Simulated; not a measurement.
# O9Cr3Br3H8K4N4, r2SCAN: a self-consistent calculation at fixed positions

Program: an electronic-structure code (development build), plane waves with its own PAW datasets. The cell is a stack of two films. It was generated, and needn't be a real material.

## Input

Lengths are in Å, energies in eV and positions fractional. Keys for the starting density, mixing and convergence are left out.

```yaml
crystal:
  lattice:
    - [3.94623, 0.051509, -0.050568]
    - [0.056012, 4.271418, -0.100571]
    - [-0.320948, -0.586982, 26.063811]
  atoms:
    - { symbol: O, position: [0.801458, 0.803874, 0.112065] }
    - { symbol: O, position: [0.829211, 0.752295, 0.250662] }
    - { symbol: O, position: [0.792819, 0.838079, 0.397419] }
    - { symbol: O, position: [0.321463, 0.304912, 0.109791] }
    - { symbol: O, position: [0.299955, 0.320728, 0.251532] }
    - { symbol: O, position: [0.322284, 0.300835, 0.394722] }
    - { symbol: O, position: [0.273077, 0.81341, 0.037673] }
    - { symbol: O, position: [0.318328, 0.83481, 0.179656] }
    - { symbol: O, position: [0.320472, 0.801066, 0.322444] }
    - { symbol: Cr, position: [0.315515, 0.796874, 0.108392] }
    - { symbol: Cr, position: [0.349548, 0.806638, 0.252325] }
    - { symbol: Cr, position: [0.305767, 0.825266, 0.398629] }
    - { symbol: Br, position: [0.801323, 0.277162, 0.039063] }
    - { symbol: Br, position: [0.810603, 0.303029, 0.180255] }
    - { symbol: Br, position: [0.784839, 0.31617, 0.316763] }
    - { symbol: H, position: [0.825738, 0.940389, 0.461318] }
    - { symbol: H, position: [0.748351, 0.848084, 0.728018] }
    - { symbol: H, position: [0.284788, 0.336771, 0.527211] }
    - { symbol: H, position: [0.280871, 0.231403, 0.799373] }
    - { symbol: H, position: [0.849459, 0.369405, 0.531866] }
    - { symbol: H, position: [0.889585, 0.213182, 0.798991] }
    - { symbol: H, position: [0.393758, 0.948741, 0.463549] }
    - { symbol: H, position: [0.349845, 0.826386, 0.737704] }
    - { symbol: K, position: [0.615341, 0.818312, 0.577503] }
    - { symbol: K, position: [0.600513, 0.682376, 0.844964] }
    - { symbol: K, position: [0.104233, 0.29933, 0.683713] }
    - { symbol: K, position: [0.083168, 0.178659, 0.958463] }
    - { symbol: "N", position: [0.588377, 0.829979, 0.707792] }
    - { symbol: "N", position: [0.570318, 0.696855, 0.970972] }
    - { symbol: "N", position: [0.108189, 0.340367, 0.558634] }
    - { symbol: "N", position: [0.086249, 0.197061, 0.822851] }
kpoints:
  mp_grid: { grid: [5, 4, 1], shift: [0.0, 0.5, 0.5] }
magnetization:
  spin_polarized: false
scf:
  occupations: { method: cold, width: 0.0222 }
  lower_state_search: "off"
hamiltonian:
  pseudopotentials: { kind: paw }
  xc: r2scan
basis:
  ecutwfc: 500
```

## Result

- Free energy: -31456.0786 eV per cell, -1014.7122 eV per atom (its zero depends on the PAW datasets)
- Energy extrapolated to zero smearing: -31456.0781 eV per cell
- Valence electrons: 181
- k-points at the start of the run: 10
- Spin: not polarised

Electrons near each atom are the smooth valence density's integral over a sphere (radii in Å: O 0.95, Cr 1.40, Br 1.40, H 0.66, K 1.40, N 1.02). The spheres may overlap, only waves up to 11 Å⁻¹ are summed, and the values aren't ionic charges.

| Atom | Electrons |
|---|---|
| O 1 | 5.51 |
| O 2 | 5.51 |
| O 3 | 5.51 |
| O 4 | 5.42 |
| O 5 | 5.41 |
| O 6 | 5.41 |
| O 7 | 5.44 |
| O 8 | 5.60 |
| O 9 | 5.56 |
| Cr 10 | 14.05 |
| Cr 11 | 13.99 |
| Cr 12 | 13.51 |
| Br 13 | 5.90 |
| Br 14 | 5.72 |
| Br 15 | 5.75 |
| H 16 | 0.39 |
| H 17 | 1.46 |
| H 18 | 0.86 |
| H 19 | 0.99 |
| H 20 | 0.70 |
| H 21 | 1.04 |
| H 22 | 0.60 |
| H 23 | 0.69 |
| K 24 | 7.84 |
| K 25 | 7.83 |
| K 26 | 7.83 |
| K 27 | 8.02 |
| N 28 | 5.22 |
| N 29 | 4.22 |
| N 30 | 4.91 |
| N 31 | 5.24 |

Long-wave Fourier components of the smooth valence density, as its integral over the cell times exp(-iG·r), in electrons:

| h k l | d, Å | Re | Im |
|---|---|---|---|
| 0 0 1 | 26.037 | 11.4 | -46.6 |
| 0 0 2 | 13.018 | -14.0 | -6.33 |
| 0 0 3 | 8.679 | 8.36 | -9.71 |
| 0 0 4 | 6.509 | -11.8 | -7.57 |
| 0 0 5 | 5.207 | 7.99 | -3.48 |
| 0 0 6 | 4.340 | -22.4 | -7.98 |
| 0 1 0 | 4.267 | 15.5 | 31.1 |
| 0 1 -1 | 4.242 | -25.3 | 7.77 |
| 0 1 1 | 4.181 | 23.7 | -7.77 |
| 0 1 -2 | 4.111 | 0.87 | -7.78 |
| 0 1 2 | 4.001 | 1.80 | -4.74 |
| 1 0 0 | 3.944 | -15.5 | -30.8 |
| 1 0 -1 | 3.914 | 23.6 | -13.7 |
| 0 1 -3 | 3.900 | -4.49 | 6.43 |

This state isn't known to be the ground state.
